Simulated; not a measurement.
# Al2LuGe2, a composed functional: a self-consistent calculation at fixed positions

Program: an electronic-structure code (development build), plane waves with its own PAW datasets. The cell matches entry 1537026 of the Crystallography Open Database, at 0.996 times its volume per atom.

## Input

Lengths are in Å, energies in eV and positions fractional. Keys for the starting density, mixing and convergence are left out.

```yaml
crystal:
  lattice:
    - [4.154706, 0.0, 0.0]
    - [-2.077353, 3.598085, 0.0]
    - [0.0, 0.0, 6.606582]
  atoms:
    - { symbol: Al, position: [0.3333, 0.6667, 0.6415] }
    - { symbol: Al, position: [0.6667, 0.3333, 0.3585] }
    - { symbol: Lu, position: [0.0, 0.0, 0.0] }
    - { symbol: Ge, position: [0.3333, 0.6667, 0.25137] }
    - { symbol: Ge, position: [0.6667, 0.3333, 0.74863] }
kpoints:
  mp_grid: { grid: [5, 5, 3], shift: [0.0, 0.0, 0.0] }
magnetization:
  spin_polarized: false
scf:
  occupations: { method: fermi_dirac }
  lower_state_search: "off"
hamiltonian:
  pseudopotentials: { kind: paw }
  xc: { exchange: b88, correlation: lyp }
basis:
  ecutwfc: 420
```

## Result

- Free energy: -24449.0942 eV per cell, -4889.8188 eV per atom (its zero depends on the PAW datasets)
- Energy extrapolated to zero smearing: -24449.0700 eV per cell
- Valence electrons: 59
- k-points at the start of the run: 24
- Spin: not polarised

Electrons near each atom are the smooth valence density's integral over a sphere (radii in Å: Al 1.40, Lu 1.40, Ge 1.40). The spheres may overlap, only waves up to 11 Å⁻¹ are summed, and the values aren't ionic charges.

| Atom | Electrons |
|---|---|
| Al 1 | 2.26 |
| Al 2 | 2.26 |
| Lu 3 | 22.88 |
| Ge 4 | 13.34 |
| Ge 5 | 13.34 |

Long-wave Fourier components of the smooth valence density, as its integral over the cell times exp(-iG·r), in electrons:

| h k l | d, Å | Re | Im |
|---|---|---|---|
| 0 0 1 | 6.607 | 19.8 | 0.00 |
| 1 0 0 | 3.598 | 7.19 | 0.00 |
| 0 1 0 | 3.598 | 7.19 | 0.00 |
| 1 -1 0 | 3.598 | 7.18 | 0.00 |
| 0 0 2 | 3.303 | -2.87 | 0.00 |
| 1 0 1 | 3.160 | 1.58 | 0.00 |
| 1 0 -1 | 3.160 | 34.8 | 0.00 |
| 0 1 1 | 3.160 | 34.8 | 0.00 |
| 0 1 -1 | 3.160 | 1.58 | 0.00 |
| 1 -1 1 | 3.160 | 34.7 | 0.00 |
| 1 -1 -1 | 3.160 | 1.59 | 0.00 |
| 0 1 2 | 2.433 | 23.3 | 0.00 |
| 0 1 -2 | 2.433 | 23.5 | 0.00 |
| 1 0 2 | 2.433 | 23.5 | 0.00 |

This state isn't known to be the ground state.
